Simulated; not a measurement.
# Si2DyRh3, PBE: a self-consistent calculation at fixed positions

Program: an electronic-structure code (development build), plane waves with its own PAW datasets. The cell is a slab in vacuum. It was generated, and needn't be a real material.

## Input

Lengths are in Å, energies in eV and positions fractional. Keys for the starting density, mixing and convergence are left out.

```yaml
crystal:
  lattice:
    - [6.584127, 0.0, 0.0]
    - [-2.354465, -5.00674, 0.0]
    - [0.0, 0.0, 12.974264]
  atoms:
    - { symbol: Si, position: [0.991227, 0.495433, 0.206818] }
    - { symbol: Si, position: [0.593617, 0.296056, 0.054688] }
    - { symbol: Dy, position: [0.768647, 0.909217, 0.125952] }
    - { symbol: Rh, position: [0.294463, 0.915558, 0.134759] }
    - { symbol: Rh, position: [0.304176, 0.407563, 0.13415] }
    - { symbol: Rh, position: [0.967414, 0.467871, 0.026557] }
kpoints:
  mp_grid: { grid: [3, 4, 1], shift: [0.0, 0.5, 0.0] }
magnetization:
  spin_polarized: false
scf:
  occupations: { method: fermi_dirac }
  lower_state_search: "off"
hamiltonian:
  pseudopotentials: { kind: paw }
  xc: pbe
basis:
  ecutwfc: 420
```

## Result

- Free energy: -31080.0063 eV per cell, -5180.0011 eV per atom (its zero depends on the PAW datasets)
- Energy extrapolated to zero smearing: -31079.5175 eV per cell
- Valence electrons: 79
- k-points at the start of the run: 6
- Spin: not polarised

Electrons near each atom are the smooth valence density's integral over a sphere (radii in Å: Si 1.40, Dy 1.40, Rh 1.40). The spheres may overlap, only waves up to 11 Å⁻¹ are summed, and the values aren't ionic charges.

| Atom | Electrons |
|---|---|
| Si 1 | 3.26 |
| Si 2 | 3.45 |
| Dy 3 | 17.78 |
| Rh 4 | 16.12 |
| Rh 5 | 16.13 |
| Rh 6 | 16.25 |

Long-wave Fourier components of the smooth valence density, as its integral over the cell times exp(-iG·r), in electrons:

| h k l | d, Å | Re | Im |
|---|---|---|---|
| 0 0 1 | 12.974 | 56.4 | -46.1 |
| 0 0 2 | 6.487 | 10.4 | -56.5 |
| 1 0 0 | 5.958 | 7.91 | -6.76 |
| 1 0 1 | 5.415 | 0.25 | -1.33 |
| 1 0 -1 | 5.415 | 16.0 | -3.49 |
| 1 -1 0 | 5.030 | -6.14 | 8.85 |
| 0 1 0 | 5.007 | -3.04 | 2.78 |
| 1 -1 1 | 4.690 | -0.16 | 2.73 |
| 1 -1 -1 | 4.690 | -14.2 | 8.79 |
| 0 1 1 | 4.671 | -0.66 | -4.29 |
| 0 1 -1 | 4.671 | -9.32 | 5.78 |
| 1 0 2 | 4.388 | 1.92 | 8.32 |
| 1 0 -2 | 4.388 | 18.6 | 4.38 |
| 0 0 3 | 4.325 | -21.9 | -33.2 |

This state isn't known to be the ground state.
